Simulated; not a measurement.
# Co2Sc4, a composed functional: a self-consistent calculation at fixed positions

Program: an electronic-structure code (development build), plane waves with its own PAW datasets. The cell matches entry 1524513 of the Crystallography Open Database, at 1.032 times its volume per atom.

## Input

Lengths are in Å, energies in eV and positions fractional. Keys for the starting density, mixing and convergence are left out.

```yaml
crystal:
  lattice:
    - [-3.222193, 3.222193, 2.838683]
    - [3.222193, -3.222193, 2.838683]
    - [3.222193, 3.222193, -2.838683]
  atoms:
    - { symbol: Co, position: [0.25, 0.25, 0.0] }
    - { symbol: Co, position: [0.75, 0.75, 0.0] }
    - { symbol: Sc, position: [0.6744, 0.1744, 0.8488] }
    - { symbol: Sc, position: [0.1744, 0.3256, 0.5] }
    - { symbol: Sc, position: [0.3256, 0.8256, 0.1512] }
    - { symbol: Sc, position: [0.8256, 0.6744, 0.5] }
kpoints:
  mp_grid: { grid: [3, 3, 2], shift: [0, 0, 0] }
magnetization:
  spin_polarized: false
scf:
  occupations: { method: fermi_dirac, width: 0.1017 }
hamiltonian:
  pseudopotentials: { kind: paw }
  xc:
    exchange: pbe
    correlation: pbe
    exx: { coeff: 0.484, omega: 0.241 }
basis:
  ecutwfc: 420
```

## Result

The hybrid ran on the mesh above. Its free energy and density were then corrected to a 4×4×4 mesh, by adding the change that a PBE run showed between the two meshes.

- Free energy: -18788.6312 eV per cell, -3131.4385 eV per atom (its zero depends on the PAW datasets)
- Valence electrons: 78
- k-points at the start of the run: 8
- Spin: not polarised

Electrons near each atom are the smooth valence density's integral over a sphere (radii in Å: Co 1.39, Sc 1.40). The spheres may overlap, only waves up to 11 Å⁻¹ are summed, and the values aren't ionic charges.

| Atom | Electrons |
|---|---|
| Co 1 | 16.74 |
| Co 2 | 16.74 |
| Sc 3 | 9.36 |
| Sc 4 | 9.36 |
| Sc 5 | 9.36 |
| Sc 6 | 9.36 |

Long-wave Fourier components of the smooth valence density, as its integral over the cell times exp(-iG·r), in electrons:

| h k l | d, Å | Re | Im |
|---|---|---|---|
| 0 0 1 | 4.557 | 23.0 | 0.00 |
| 1 -1 0 | 4.557 | 23.0 | 0.00 |
| 1 -1 1 | 3.222 | 11.0 | 0.00 |
| 1 -1 -1 | 3.222 | 11.0 | 0.00 |
| 1 1 -1 | 2.839 | -1.30 | 0.00 |
| 0 1 1 | 2.570 | 15.5 | 0.00 |
| 0 1 -2 | 2.570 | -15.5 | 0.00 |
| 1 0 1 | 2.570 | -15.5 | 0.00 |
| 1 0 -2 | 2.570 | 15.5 | 0.00 |
| 1 -2 0 | 2.570 | -15.4 | 0.00 |
| 1 -2 1 | 2.570 | 15.5 | 0.00 |
| 2 -1 0 | 2.570 | 15.4 | 0.00 |
| 2 -1 -1 | 2.570 | -15.5 | 0.00 |
| 0 2 -1 | 2.409 | -26.1 | 0.00 |

This state isn't known to be the ground state.
